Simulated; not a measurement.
# Tl3ISn4, a composed functional: a self-consistent calculation at fixed positions

Program: an electronic-structure code (development build), plane waves with its own PAW datasets. The cell is a crystal's, with a point defect. It was generated, and needn't be a real material.

## Input

Lengths are in Å, energies in eV and positions fractional. Keys for the starting density, mixing and convergence are left out.

```yaml
crystal:
  lattice:
    - [5.357605, -0.075769, -0.076006]
    - [-0.075769, 5.088438, 0.010001]
    - [-0.130097, 0.017118, 9.154214]
  atoms:
    - { symbol: Tl, position: [0.500125, 0.499728, 0.99615] }
    - { symbol: I, position: [0.508233, 0.500767, 0.512308] }
    - { symbol: Sn, position: [0.002724, 0.488833, 0.254106] }
    - { symbol: Sn, position: [0.985003, 0.497046, 0.752467] }
    - { symbol: Sn, position: [0.496447, 0.021298, 0.243052] }
    - { symbol: Sn, position: [0.495744, 0.991215, 0.751737] }
    - { symbol: Tl, position: [0.99674, 0.007584, 0.993954] }
    - { symbol: Tl, position: [0.02564, 0.997301, 0.501966] }
kpoints:
  mp_grid: { grid: [4, 4, 2], shift: [0.5, 0.5, 0.0] }
magnetization:
  spin_polarized: false
scf:
  occupations: { method: fermi_dirac, width: 0.0854 }
  lower_state_search: "off"
hamiltonian:
  pseudopotentials: { kind: paw }
  xc: { exchange: r2scan, correlation: pbe }
total_charge: 2
basis:
  ecutwfc: 500
```

## Result

- Free energy: -66066.9610 eV per cell, -8258.3701 eV per atom (its zero depends on the PAW datasets)
- Energy extrapolated to zero smearing: -66066.9250 eV per cell
- Valence electrons: 110
- k-points at the start of the run: 16
- Spin: not polarised

Electrons near each atom are the smooth valence density's integral over a sphere (radii in Å: Tl 1.40, I 1.40, Sn 1.40). The spheres may overlap, only waves up to 11 Å⁻¹ are summed, and the values aren't ionic charges.

| Atom | Electrons |
|---|---|
| Tl 1 | 11.13 |
| I 2 | 14.96 |
| Sn 3 | 11.86 |
| Sn 4 | 11.89 |
| Sn 5 | 11.87 |
| Sn 6 | 11.89 |
| Tl 7 | 11.12 |
| Tl 8 | 11.11 |

Long-wave Fourier components of the smooth valence density, as its integral over the cell times exp(-iG·r), in electrons:

| h k l | d, Å | Re | Im |
|---|---|---|---|
| 0 0 1 | 9.151 | -3.27 | 2.13 |
| 1 0 0 | 5.354 | -3.91 | -0.39 |
| 0 1 0 | 5.087 | -3.81 | -2.12 |
| 1 0 -1 | 4.679 | 4.22 | 1.91 |
| 0 0 2 | 4.576 | -0.72 | -0.89 |
| 1 0 1 | 4.565 | 1.86 | 0.26 |
| 0 1 1 | 4.452 | 1.77 | -1.44 |
| 0 1 -1 | 4.440 | 6.78 | -0.02 |
| 1 -1 0 | 3.742 | -0.71 | -2.60 |
| 1 1 0 | 3.636 | -0.69 | -3.33 |
| 1 0 -2 | 3.528 | -3.40 | -3.92 |
| 1 -1 -1 | 3.491 | -3.44 | 1.04 |
| 1 -1 1 | 3.437 | -3.73 | 3.67 |
| 1 0 2 | 3.431 | -3.37 | 2.31 |

This state isn't known to be the ground state.
